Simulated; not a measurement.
# Sr4Ga16, PBE: a self-consistent calculation at fixed positions

Program: an electronic-structure code (development build), plane waves with its own PAW datasets. The cell is a slab in vacuum. It was generated, and needn't be a real material.

## Input

Lengths are in Å, energies in eV and positions fractional. Keys for the starting density, mixing and convergence are left out.

```yaml
crystal:
  lattice:
    - [4.427709, 0.0, 0.0]
    - [-0.039507, -4.570826, 0.0]
    - [0.0, 0.0, 28.899618]
  atoms:
    - { symbol: Sr, position: [0.473189, 0.524349, 0.158833] }
    - { symbol: Sr, position: [0.997217, 0.980128, 0.345754] }
    - { symbol: Sr, position: [0.513222, 0.414345, 0.526774] }
    - { symbol: Sr, position: [0.056023, 0.903927, 0.704274] }
    - { symbol: Ga, position: [0.515849, 0.521963, 0.017371] }
    - { symbol: Ga, position: [0.964778, 0.028682, 0.208193] }
    - { symbol: Ga, position: [0.53426, 0.49236, 0.390564] }
    - { symbol: Ga, position: [0.071123, 0.958522, 0.56592] }
    - { symbol: Ga, position: [0.936182, 0.02851, 0.119391] }
    - { symbol: Ga, position: [0.522435, 0.492773, 0.298638] }
    - { symbol: Ga, position: [0.048134, 0.954601, 0.486936] }
    - { symbol: Ga, position: [0.598208, 0.380273, 0.666414] }
    - { symbol: Ga, position: [0.472965, 0.012545, 0.069932] }
    - { symbol: Ga, position: [0.040448, 0.477345, 0.253582] }
    - { symbol: Ga, position: [0.53686, 0.007585, 0.429973] }
    - { symbol: Ga, position: [0.077168, 0.430103, 0.616042] }
    - { symbol: Ga, position: [0.948551, 0.54274, 0.061964] }
    - { symbol: Ga, position: [0.540974, 0.991788, 0.250675] }
    - { symbol: Ga, position: [0.070657, 0.482651, 0.437096] }
    - { symbol: Ga, position: [0.562464, 0.950386, 0.614721] }
kpoints:
  mp_grid: { grid: [4, 4, 1], shift: [0.5, 0.5, 0.0] }
magnetization:
  spin_polarized: false
scf:
  occupations: { method: fermi_dirac }
  lower_state_search: "off"
hamiltonian:
  pseudopotentials: { kind: paw }
  xc: pbe
basis:
  ecutwfc: 420
```

## Result

- Free energy: -74709.5379 eV per cell, -3735.4769 eV per atom (its zero depends on the PAW datasets)
- Energy extrapolated to zero smearing: -74709.4263 eV per cell
- Valence electrons: 248
- k-points at the start of the run: 8
- Spin: not polarised

Electrons near each atom are the smooth valence density's integral over a sphere (radii in Å: Sr 1.40, Ga 1.40). The spheres may overlap, only waves up to 11 Å⁻¹ are summed, and the values aren't ionic charges.

| Atom | Electrons |
|---|---|
| Sr 1 | 8.01 |
| Sr 2 | 8.01 |
| Sr 3 | 8.06 |
| Sr 4 | 7.97 |
| Ga 5 | 11.89 |
| Ga 6 | 12.24 |
| Ga 7 | 12.17 |
| Ga 8 | 12.24 |
| Ga 9 | 12.04 |
| Ga 10 | 12.11 |
| Ga 11 | 12.15 |
| Ga 12 | 12.03 |
| Ga 13 | 11.94 |
| Ga 14 | 12.10 |
| Ga 15 | 12.03 |
| Ga 16 | 12.02 |
| Ga 17 | 11.95 |
| Ga 18 | 12.13 |
| Ga 19 | 12.04 |
| Ga 20 | 12.06 |

Long-wave Fourier components of the smooth valence density, as its integral over the cell times exp(-iG·r), in electrons:

| h k l | d, Å | Re | Im |
|---|---|---|---|
| 0 0 1 | 28.900 | -51.9 | -62.9 |
| 0 0 2 | 14.450 | 14.8 | -53.1 |
| 0 0 3 | 9.633 | 21.5 | -6.05 |
| 0 0 4 | 7.225 | -3.44 | -4.58 |
| 0 0 5 | 5.780 | 7.77 | -56.2 |
| 0 0 6 | 4.817 | -31.6 | 1.13 |
| 0 1 0 | 4.571 | 2.58 | -4.86 |
| 0 1 1 | 4.515 | -7.32 | 5.61 |
| 0 1 -1 | 4.515 | -7.89 | 4.43 |
| 1 0 0 | 4.428 | -2.31 | 5.78 |
| 1 0 1 | 4.377 | 0.03 | 12.8 |
| 1 0 -1 | 4.377 | -11.9 | 8.13 |
| 0 1 2 | 4.358 | -5.49 | -13.6 |
| 0 1 -2 | 4.358 | 2.89 | 25.7 |

This state isn't known to be the ground state.
